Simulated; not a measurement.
# H2P4Sb, PBE: a self-consistent calculation at fixed positions

Program: an electronic-structure code (development build), plane waves with its own PAW datasets. The cell is a crystal's, with a point defect. It was generated, and needn't be a real material.

## Input

Lengths are in Å, energies in eV and positions fractional. Keys for the starting density, mixing and convergence are left out.

```yaml
crystal:
  lattice:
    - [5.3495, 0.008661, -0.022356]
    - [0.010021, 6.209266, -0.030294]
    - [-0.012789, -0.014979, 3.078942]
  atoms:
    - { symbol: H, position: [0.980312, 0.981935, 0.986748] }
    - { symbol: H, position: [0.498421, 0.517523, 0.494106] }
    - { symbol: P, position: [0.167716, 0.362377, 0.018475] }
    - { symbol: P, position: [0.823075, 0.641727, 0.001395] }
    - { symbol: P, position: [0.653852, 0.129973, 0.491694] }
    - { symbol: P, position: [0.324846, 0.86768, 0.480081] }
    - { symbol: Sb, position: [0.415458, 0.650411, 0.982438] }
kpoints:
  mp_grid: { grid: [4, 3, 6], shift: [0.0, 0.5, 0.0] }
magnetization:
  spin_polarized: true
scf:
  occupations: { method: methfessel_paxton, width: 0.0288 }
hamiltonian:
  pseudopotentials: { kind: paw }
  xc: pbe
basis:
  ecutwfc: 420
```

## Result

- Free energy: -9527.0388 eV per cell, -1361.0055 eV per atom (its zero depends on the PAW datasets)
- Energy extrapolated to zero smearing: -9527.0388 eV per cell
- Valence electrons: 37
- k-points at the start of the run: 38
- Spin: collinear, with every site's spin moment under 0.01 μB

Electrons near each atom are the smooth valence density's integral over a sphere (radii in Å: H 0.66, P 1.39, Sb 1.40). The spheres may overlap, only waves up to 11 Å⁻¹ are summed, and the values aren't ionic charges.

| Atom | Electrons |
|---|---|
| H 1 | 0.46 |
| H 2 | 0.74 |
| P 3 | 4.41 |
| P 4 | 4.55 |
| P 5 | 3.99 |
| P 6 | 5.38 |
| Sb 7 | 14.49 |

Long-wave Fourier components of the smooth valence density, as its integral over the cell times exp(-iG·r), in electrons:

| h k l | d, Å | Re | Im |
|---|---|---|---|
| 0 1 0 | 6.209 | -7.24 | 10.8 |
| 1 0 0 | 5.349 | -10.9 | -6.30 |
| 1 1 0 | 4.059 | 7.55 | -4.29 |
| 1 -1 0 | 4.046 | -0.69 | 10.6 |
| 0 2 0 | 3.104 | -2.59 | -8.50 |
| 0 0 1 | 3.079 | 8.75 | 0.47 |
| 0 1 -1 | 2.769 | -6.59 | 7.11 |
| 0 1 1 | 2.748 | -7.99 | 6.01 |
| 1 2 0 | 2.689 | 2.74 | 8.41 |
| 1 -2 0 | 2.681 | 1.46 | -5.70 |
| 1 0 -1 | 2.678 | -3.43 | -3.06 |
| 2 0 0 | 2.675 | 2.38 | 7.09 |
| 1 0 1 | 2.659 | -3.00 | -4.33 |
| 1 1 -1 | 2.468 | 3.93 | -3.55 |

This state isn't known to be the ground state.
